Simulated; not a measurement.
# PbTiO3, HSE06: a self-consistent calculation at fixed positions

Program: an electronic-structure code (development build), plane waves with its own PAW datasets. The cell matches entry 1011028 of the Crystallography Open Database, at 0.972 times its volume per atom.

## Input

Lengths are in Å, energies in eV and positions fractional. Keys for the starting density, mixing and convergence are left out.

```yaml
crystal:
  lattice:
    - [3.96231149, 0.0, 0.0]
    - [0.0, 4.17132342, 0.0]
    - [0.0, 0.0, 3.83848925]
  atoms:
    - { symbol: Pb, position: [0.0, 0.0, 0.0] }
    - { symbol: Ti, position: [0.5, 0.5, 0.5], spin: 1.0 }
    - { symbol: O, position: [0.5, 0.5, 0.0] }
    - { symbol: O, position: [0.5, 0.0, 0.5] }
    - { symbol: O, position: [0.0, 0.5, 0.5] }
kpoints:
  mp_grid: { grid: [3, 3, 3], shift: [0, 0, 0] }
magnetization:
  spin_polarized: true
scf:
  occupations: { method: fermi_dirac }
hamiltonian:
  pseudopotentials: { kind: paw }
  xc: hse06
basis:
  ecutwfc: 420
```

## Result

The hybrid ran on the mesh above. Its free energy and density were then corrected to a 5×4×5 mesh, by adding the change that a PBE run showed between the two meshes.

- Free energy: -16114.5795 eV per cell, -3222.9159 eV per atom (its zero depends on the PAW datasets)
- Valence electrons: 44
- k-points at the start of the run: 8
- Spin: collinear, with every site's spin moment under 0.01 μB

Electrons near each atom are the smooth valence density's integral over a sphere (radii in Å: Pb 1.40, Ti 1.40, O 0.95). The spheres may overlap, only waves up to 11 Å⁻¹ are summed, and the values aren't ionic charges.

| Atom | Electrons |
|---|---|
| Pb 1 | 11.73 |
| Ti 2 | 11.66 |
| O 3 | 5.76 |
| O 4 | 5.67 |
| O 5 | 5.72 |

Long-wave Fourier components of the smooth valence density, as the integral over the cell of the density times exp(-iG·r), in electrons:

| h k l | d, Å | Re | Im |
|---|---|---|---|
| 0 1 0 | 4.171 | -4.33 | 0.00 |
| 1 0 0 | 3.962 | -4.31 | 0.00 |
| 0 0 1 | 3.838 | -4.30 | 0.00 |
| 1 1 0 | 2.873 | 9.53 | 0.00 |
| 1 -1 0 | 2.873 | 9.53 | 0.00 |
| 0 1 1 | 2.825 | 9.36 | 0.00 |
| 0 1 -1 | 2.825 | 9.36 | 0.00 |
| 1 0 1 | 2.757 | 9.11 | 0.00 |
| 1 0 -1 | 2.757 | 9.11 | 0.00 |
| 1 1 1 | 2.300 | 10.7 | 0.00 |
| 1 1 -1 | 2.300 | 10.7 | 0.00 |
| 1 -1 1 | 2.300 | 10.7 | 0.00 |
| 1 -1 -1 | 2.300 | 10.7 | 0.00 |
| 0 2 0 | 2.086 | 19.3 | 0.00 |

This state isn't known to be the ground state. A hybrid can settle in a wrong state on a partly filled d or f shell, so these values are doubtful.
